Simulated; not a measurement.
# VF6Cs2Tl, PBEsol: a self-consistent calculation at fixed positions

Program: an electronic-structure code (development build), plane waves with its own PAW datasets. The cell is strained, with displaced atoms. It was generated, and needn't be a real material.

## Input

Lengths are in Å, energies in eV and positions fractional. Keys for the starting density, mixing and convergence are left out.

```yaml
crystal:
  lattice:
    - [-0.012818, 4.660809, 4.672634]
    - [4.725885, -0.060001, 4.719817]
    - [4.691923, 4.67403, -0.026039]
  atoms:
    - { symbol: V, position: [0.997235, 0.037137, 0.993556] }
    - { symbol: F, position: [0.790429, 0.17414, 0.217238] }
    - { symbol: F, position: [0.233125, 0.817265, 0.162729] }
    - { symbol: F, position: [0.201216, 0.773073, 0.841752] }
    - { symbol: F, position: [0.788589, 0.197225, 0.83755] }
    - { symbol: F, position: [0.226059, 0.197417, 0.825945] }
    - { symbol: F, position: [0.774464, 0.811377, 0.23826] }
    - { symbol: Cs, position: [0.237519, 0.244847, 0.280355] }
    - { symbol: Cs, position: [0.713723, 0.741586, 0.770047] }
    - { symbol: Tl, position: [0.489061, 0.522173, 0.506581] }
kpoints:
  mp_grid: { grid: [4, 4, 4], shift: [0.5, 0.0, 0.0] }
magnetization:
  spin_polarized: false
scf:
  occupations: { method: fermi_dirac }
  lower_state_search: "off"
hamiltonian:
  pseudopotentials: { kind: paw }
  xc: pbesol
basis:
  ecutwfc: 420
```

## Result

- Free energy: -30162.8006 eV per cell, -3016.2801 eV per atom (its zero depends on the PAW datasets)
- Energy extrapolated to zero smearing: -30162.6160 eV per cell
- Valence electrons: 86
- k-points at the start of the run: 32
- Spin: not polarised

Electrons near each atom are the smooth valence density's integral over a sphere (radii in Å: V 1.40, F 0.96, Cs 1.40, Tl 1.40). The spheres may overlap, only waves up to 11 Å⁻¹ are summed, and the values aren't ionic charges.

| Atom | Electrons |
|---|---|
| V 1 | 14.03 |
| F 2 | 6.76 |
| F 3 | 6.70 |
| F 4 | 6.67 |
| F 5 | 6.76 |
| F 6 | 6.71 |
| F 7 | 6.66 |
| Cs 8 | 6.67 |
| Cs 9 | 6.68 |
| Tl 10 | 11.12 |

Long-wave Fourier components of the smooth valence density, as its integral over the cell times exp(-iG·r), in electrons:

| h k l | d, Å | Re | Im |
|---|---|---|---|
| 0 1 0 | 5.490 | 13.7 | -0.57 |
| 0 0 1 | 5.437 | 15.5 | -0.80 |
| 1 0 0 | 5.417 | 7.57 | -0.75 |
| 1 1 1 | 5.397 | 14.7 | -1.82 |
| 0 1 1 | 4.715 | 24.2 | -5.74 |
| 1 1 0 | 4.709 | 22.9 | -3.66 |
| 1 0 1 | 4.697 | 24.7 | -3.08 |
| 0 1 -1 | 3.352 | 18.0 | 1.06 |
| 1 -1 0 | 3.344 | 15.2 | 6.39 |
| 1 2 1 | 3.339 | 16.3 | -5.64 |
| 1 0 -1 | 3.325 | 14.8 | -1.91 |
| 1 1 2 | 3.311 | 18.7 | -5.81 |
| 2 1 1 | 3.300 | 14.2 | 4.29 |
| 1 2 0 | 2.857 | 2.12 | -1.23 |

This state isn't known to be the ground state.
